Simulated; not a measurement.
# Ga10Pd2, a composed functional: a self-consistent calculation at fixed positions

Program: an electronic-structure code (development build), plane waves with its own PAW datasets. The cell is disordered. It was generated, and needn't be a real material.

## Input

Lengths are in Å, energies in eV and positions fractional. Keys for the starting density, mixing and convergence are left out.

```yaml
crystal:
  lattice:
    - [5.596041, -0.824477, -1.614831]
    - [0.264405, 6.527258, 0.030824]
    - [0.971691, -0.951781, 6.203854]
  atoms:
    - { symbol: Ga, position: [0.789265, 0.144245, 0.098776] }
    - { symbol: Ga, position: [0.24677, 0.295829, 0.187757] }
    - { symbol: Pd, position: [0.411538, 0.905517, 0.734825] }
    - { symbol: Pd, position: [0.990312, 0.524641, 0.470473] }
    - { symbol: Ga, position: [0.019916, 0.503131, 0.92133] }
    - { symbol: Ga, position: [0.581339, 0.897112, 0.346439] }
    - { symbol: Ga, position: [0.768344, 0.200317, 0.658532] }
    - { symbol: Ga, position: [0.204217, 0.88199, 0.090773] }
    - { symbol: Ga, position: [0.333925, 0.289847, 0.61002] }
    - { symbol: Ga, position: [0.034296, 0.955489, 0.445493] }
    - { symbol: Ga, position: [0.864667, 0.83429, 0.779507] }
    - { symbol: Ga, position: [0.638103, 0.525867, 0.135041] }
kpoints:
  mp_grid: { grid: [3, 3, 3], shift: [0.0, 0.0, 0.5] }
magnetization:
  spin_polarized: false
scf:
  occupations: { method: fermi_dirac }
  lower_state_search: "off"
hamiltonian:
  pseudopotentials: { kind: paw }
  xc: { exchange: r2scan, correlation: pbesol }
basis:
  ecutwfc: 500
```

## Result

- Free energy: -51940.5048 eV per cell, -4328.3754 eV per atom (its zero depends on the PAW datasets)
- Energy extrapolated to zero smearing: -51940.4322 eV per cell
- Valence electrons: 166
- k-points at the start of the run: 14
- Spin: not polarised

Electrons near each atom are the smooth valence density's integral over a sphere (radii in Å: Ga 1.40, Pd 1.40). The spheres may overlap, only waves up to 11 Å⁻¹ are summed, and the values aren't ionic charges.

| Atom | Electrons |
|---|---|
| Ga 1 | 11.87 |
| Ga 2 | 11.96 |
| Pd 3 | 17.17 |
| Pd 4 | 17.14 |
| Ga 5 | 12.00 |
| Ga 6 | 11.99 |
| Ga 7 | 12.04 |
| Ga 8 | 12.10 |
| Ga 9 | 11.84 |
| Ga 10 | 12.11 |
| Ga 11 | 11.99 |
| Ga 12 | 11.83 |

Long-wave Fourier components of the smooth valence density, as the integral over the cell of the density times exp(-iG·r), in electrons:

| h k l | d, Å | Re | Im |
|---|---|---|---|
| 0 1 0 | 6.424 | 14.0 | -0.96 |
| 0 0 1 | 6.246 | -6.48 | 1.13 |
| 1 0 0 | 5.811 | 17.0 | 1.86 |
| 0 1 -1 | 4.860 | -1.16 | -5.99 |
| 1 -1 0 | 4.589 | -16.5 | -2.15 |
| 1 0 -1 | 4.528 | -1.11 | 1.23 |
| 0 1 1 | 4.174 | -10.2 | 10.3 |
| 1 1 0 | 4.075 | -16.7 | 1.12 |
| 1 0 1 | 4.025 | -5.38 | 2.38 |
| 1 1 -1 | 3.731 | 24.2 | -1.83 |
| 1 -1 1 | 3.725 | 0.97 | -17.7 |
| 1 -1 -1 | 3.672 | -3.56 | 13.9 |
| 0 2 0 | 3.212 | 15.5 | 30.9 |
| 1 1 1 | 3.165 | 5.03 | -15.1 |

This state isn't known to be the ground state.
